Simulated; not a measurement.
# Ge2Fe4O7, PBE +U: a self-consistent calculation at fixed positions

Program: an electronic-structure code (development build), plane waves with its own PAW datasets. The cell is a crystal's, with a point defect. It was generated, and needn't be a real material.

## Input

Lengths are in Å, energies in eV and positions fractional. Keys for the starting density, mixing and convergence are left out.

```yaml
crystal:
  lattice:
    - [-0.004216, 4.112866, 4.122693]
    - [4.114867, 0.004444, 4.114034]
    - [4.119086, 4.108425, 0.000225]
  atoms:
    - { symbol: Ge, position: [0.148259, 0.108568, 0.094679] }
    - { symbol: Ge, position: [0.888678, 0.886609, 0.868022] }
    - { symbol: Fe, position: [0.517566, 0.464968, 0.482105], spin: 4.0 }
    - { symbol: Fe, position: [0.031423, 0.541308, 0.505618], spin: 4.0 }
    - { symbol: Fe, position: [0.564649, 0.481749, 0.998924], spin: -4.0 }
    - { symbol: Fe, position: [0.474408, 0.991503, 0.469272], spin: 4.0 }
    - { symbol: O, position: [0.243309, 0.272746, 0.205035] }
    - { symbol: O, position: [0.259319, 0.747536, 0.793315] }
    - { symbol: O, position: [0.777708, 0.236494, 0.752447] }
    - { symbol: O, position: [0.796116, 0.294363, 0.1848] }
    - { symbol: O, position: [0.773917, 0.75372, 0.730419] }
    - { symbol: O, position: [0.261989, 0.768773, 0.231358] }
    - { symbol: O, position: [0.761604, 0.738053, 0.242731] }
kpoints:
  mp_grid: { grid: [4, 4, 4], shift: [0.5, 0.5, 0.0] }
magnetization:
  spin_polarized: true
scf:
  occupations: { method: methfessel_paxton, width: 0.1386 }
hamiltonian:
  pseudopotentials: { kind: paw }
  xc: pbe
  hubbard:
    projectors: all-electron-ortho-atomic
    sites: [{ species: Fe, l: d, u_eff: 1.89 }]
total_charge: -1
basis:
  ecutwfc: 420
```

## Result

- Free energy: -30461.1788 eV per cell, -2343.1676 eV per atom (its zero depends on the PAW datasets)
- Energy extrapolated to zero smearing: -30461.1790 eV per cell
- Valence electrons: 135
- k-points at the start of the run: 32
- Spin: collinear
- Total spin moment of the cell: about 7.0 μB

Electrons near each atom are the smooth valence density's integral over a sphere (radii in Å: Ge 1.40, Fe 1.40, O 0.95). The spheres may overlap, only waves up to 11 Å⁻¹ are summed, and the values aren't ionic charges. The spin moments are the program's own, from other spheres that don't overlap.

| Atom | Electrons | Spin moment, μB |
|---|---|---|
| Ge 1 | 15.16 | 0.01 |
| Ge 2 | 15.04 | 0.00 |
| Fe 3 | 15.63 | 2.93 |
| Fe 4 | 16.09 | 2.89 |
| Fe 5 | 16.47 | -2.87 |
| Fe 6 | 15.69 | 3.08 |
| O 7 | 5.77 | 0.04 |
| O 8 | 5.79 | 0.06 |
| O 9 | 5.87 | 0.01 |
| O 10 | 5.98 | -0.04 |
| O 11 | 5.85 | 0.03 |
| O 12 | 5.98 | 0.06 |
| O 13 | 5.80 | 0.12 |

Long-wave Fourier components of the smooth valence density, as its integral over the cell times exp(-iG·r), in electrons:

| h k l | d, Å | Re | Im |
|---|---|---|---|
| 1 0 0 | 4.758 | -7.32 | 4.91 |
| 1 1 1 | 4.752 | 9.70 | -3.21 |
| 0 0 1 | 4.752 | -4.20 | -6.41 |
| 0 1 0 | 4.745 | -10.3 | 5.29 |
| 0 1 1 | 4.119 | -1.99 | -3.43 |
| 1 1 0 | 4.118 | 6.34 | -2.50 |
| 1 0 1 | 4.108 | -3.37 | 10.7 |
| 1 0 -1 | 2.915 | 24.0 | -2.27 |
| 2 1 1 | 2.912 | -13.2 | -4.24 |
| 1 2 1 | 2.909 | -12.5 | 20.2 |
| 1 1 2 | 2.909 | -19.5 | 1.89 |
| 1 -1 0 | 2.909 | 12.1 | -12.6 |
| 0 1 -1 | 2.905 | 21.3 | -6.51 |
| 2 1 0 | 2.486 | -26.8 | 14.0 |

This state isn't known to be the ground state.
